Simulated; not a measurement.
# Mg4Li4N4, r2SCAN: a self-consistent calculation at fixed positions

Program: an electronic-structure code (development build), plane waves with its own PAW datasets. The cell is a slab in vacuum. It was generated, and needn't be a real material.

## Input

Lengths are in Å, energies in eV and positions fractional. Keys for the starting density, mixing and convergence are left out.

```yaml
crystal:
  lattice:
    - [4.904801, 0.0, 0.0]
    - [0.1056, 7.000676, 0.0]
    - [0.0, 0.0, 19.01837144]
  atoms:
    - { symbol: Mg, position: [0.99111, 0.170394, 0.46361921] }
    - { symbol: Mg, position: [0.532047, 0.357072, 0.5375415] }
    - { symbol: Mg, position: [0.474395, 0.656389, 0.46095837] }
    - { symbol: Mg, position: [0.942777, 0.867111, 0.55306373] }
    - { symbol: Li, position: [0.49539, 0.123596, 0.46064663] }
    - { symbol: Li, position: [0.018253, 0.403301, 0.54817997] }
    - { symbol: Li, position: [0.994184, 0.593727, 0.44693627] }
    - { symbol: Li, position: [0.474141, 0.902232, 0.54325876] }
    - { symbol: "N", position: [0.234564, 0.375566, 0.46248536] }
    - { symbol: "N", position: [0.801586, 0.106833, 0.54519517] }
    - { symbol: "N", position: [0.212004, 0.873128, 0.46475957] }
    - { symbol: "N", position: [0.729941, 0.596062, 0.54174968] }
kpoints:
  mp_grid: { grid: [4, 3, 1], shift: [0.0, 0.0, 0.0] }
magnetization:
  spin_polarized: false
scf:
  occupations: { method: fermi_dirac }
  lower_state_search: "off"
hamiltonian:
  pseudopotentials: { kind: paw }
  xc: r2scan
efield:
  axis: 3
  dipole_correction: true
  amplitude: 0.28
basis:
  ecutwfc: 500
```

## Result

- Free energy: -10066.4524 eV per cell, -838.8710 eV per atom (its zero depends on the PAW datasets)
- Energy extrapolated to zero smearing: -10066.4510 eV per cell
- Valence electrons: 72
- k-points at the start of the run: 7
- Spin: not polarised

Electrons near each atom are the smooth valence density's integral over a sphere (radii in Å: Mg 1.40, Li 1.40, N 1.02). The spheres may overlap, only waves up to 11 Å⁻¹ are summed, and the values aren't ionic charges.

| Atom | Electrons |
|---|---|
| Mg 1 | 9.90 |
| Mg 2 | 9.64 |
| Mg 3 | 9.53 |
| Mg 4 | 9.69 |
| Li 5 | 3.13 |
| Li 6 | 3.51 |
| Li 7 | 3.23 |
| Li 8 | 3.24 |
| N 9 | 4.89 |
| N 10 | 4.93 |
| N 11 | 4.78 |
| N 12 | 4.84 |

Long-wave Fourier components of the smooth valence density, as its integral over the cell times exp(-iG·r), in electrons:

| h k l | d, Å | Re | Im |
|---|---|---|---|
| 0 0 1 | 19.018 | -68.7 | 1.25 |
| 0 0 2 | 9.509 | 59.6 | -2.19 |
| 0 1 0 | 7.001 | -0.81 | -1.37 |
| 0 1 1 | 6.570 | 0.56 | 2.62 |
| 0 1 -1 | 6.570 | 1.17 | 0.39 |
| 0 0 3 | 6.340 | -46.2 | 2.57 |
| 0 1 2 | 5.638 | -0.49 | -3.85 |
| 0 1 -2 | 5.638 | -1.55 | 0.11 |
| 1 0 0 | 4.904 | 2.18 | 2.96 |
| 0 0 4 | 4.755 | 30.7 | -2.25 |
| 1 0 1 | 4.749 | -8.08 | -2.18 |
| 1 0 -1 | 4.749 | 4.39 | -3.20 |
| 0 1 3 | 4.699 | 0.60 | 4.80 |
| 0 1 -3 | 4.699 | 1.83 | -0.03 |

This state isn't known to be the ground state.
